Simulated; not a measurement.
# RhCe2In7, a composed functional: a self-consistent calculation at fixed positions

Program: an electronic-structure code (development build), plane waves with its own PAW datasets. The cell is a crystal's, with a point defect. It was generated, and needn't be a real material.

## Input

Lengths are in Å, energies in eV and positions fractional. Keys for the starting density, mixing and convergence are left out.

```yaml
crystal:
  lattice:
    - [4.535448, 0.068383, 0.015083]
    - [0.068383, 4.750926, -0.021501]
    - [0.039581, -0.056422, 11.960949]
  atoms:
    - { symbol: Rh, position: [0.004799, 0.01753, 0.000621] }
    - { symbol: Ce, position: [0.02737, 0.977899, 0.306527] }
    - { symbol: Ce, position: [0.005509, 0.009289, 0.692061] }
    - { symbol: In, position: [0.500524, 0.98176, 0.505136] }
    - { symbol: In, position: [0.005351, 0.504287, 0.508059] }
    - { symbol: In, position: [0.494579, 0.01775, 0.116455] }
    - { symbol: In, position: [0.000714, 0.478462, 0.123328] }
    - { symbol: In, position: [0.532252, 0.992675, 0.888273] }
    - { symbol: In, position: [0.014956, 0.506194, 0.890069] }
    - { symbol: In, position: [0.483788, 0.513179, 0.307477] }
kpoints:
  mp_grid: { grid: [4, 4, 2], shift: [0.0, 0.5, 0.0] }
magnetization:
  spin_polarized: false
scf:
  occupations: { method: gaussian, width: 0.0253 }
  lower_state_search: "off"
hamiltonian:
  pseudopotentials: { kind: paw }
  xc:
    exchange: { pbe: { weight: 1.0, kappa: 1.266, mu: 0.2333 } }
    correlation: pbesol
basis:
  ecutwfc: 420
```

## Result

- Free energy: -59023.9954 eV per cell, -5902.3995 eV per atom (its zero depends on the PAW datasets)
- Energy extrapolated to zero smearing: -59023.9933 eV per cell
- Valence electrons: 132
- k-points at the start of the run: 16
- Spin: not polarised

Electrons near each atom are the smooth valence density's integral over a sphere (radii in Å: Rh 1.40, Ce 1.40, In 1.40). The spheres may overlap, only waves up to 11 Å⁻¹ are summed, and the values aren't ionic charges.

| Atom | Electrons |
|---|---|
| Rh 1 | 16.49 |
| Ce 2 | 9.41 |
| Ce 3 | 9.31 |
| In 4 | 11.51 |
| In 5 | 11.48 |
| In 6 | 11.65 |
| In 7 | 11.61 |
| In 8 | 11.64 |
| In 9 | 11.56 |
| In 10 | 11.53 |

Long-wave Fourier components of the smooth valence density, as its integral over the cell times exp(-iG·r), in electrons:

| h k l | d, Å | Re | Im |
|---|---|---|---|
| 0 0 1 | 11.960 | 16.6 | -11.8 |
| 0 0 2 | 5.980 | 20.3 | 4.98 |
| 0 1 0 | 4.749 | 19.6 | -0.23 |
| 1 0 0 | 4.534 | 19.2 | -2.65 |
| 0 1 -1 | 4.428 | 12.3 | -13.8 |
| 0 1 1 | 4.400 | 12.1 | 4.73 |
| 1 0 1 | 4.249 | 9.04 | 10.1 |
| 1 0 -1 | 4.230 | 14.6 | -7.53 |
| 0 0 3 | 3.987 | -6.46 | 8.58 |
| 0 1 -2 | 3.736 | 14.7 | 4.57 |
| 0 1 2 | 3.702 | 6.39 | -6.77 |
| 1 0 2 | 3.625 | 9.35 | -5.16 |
| 1 0 -2 | 3.601 | 9.67 | 7.31 |
| 1 1 0 | 3.329 | -18.8 | -0.64 |

This state isn't known to be the ground state.
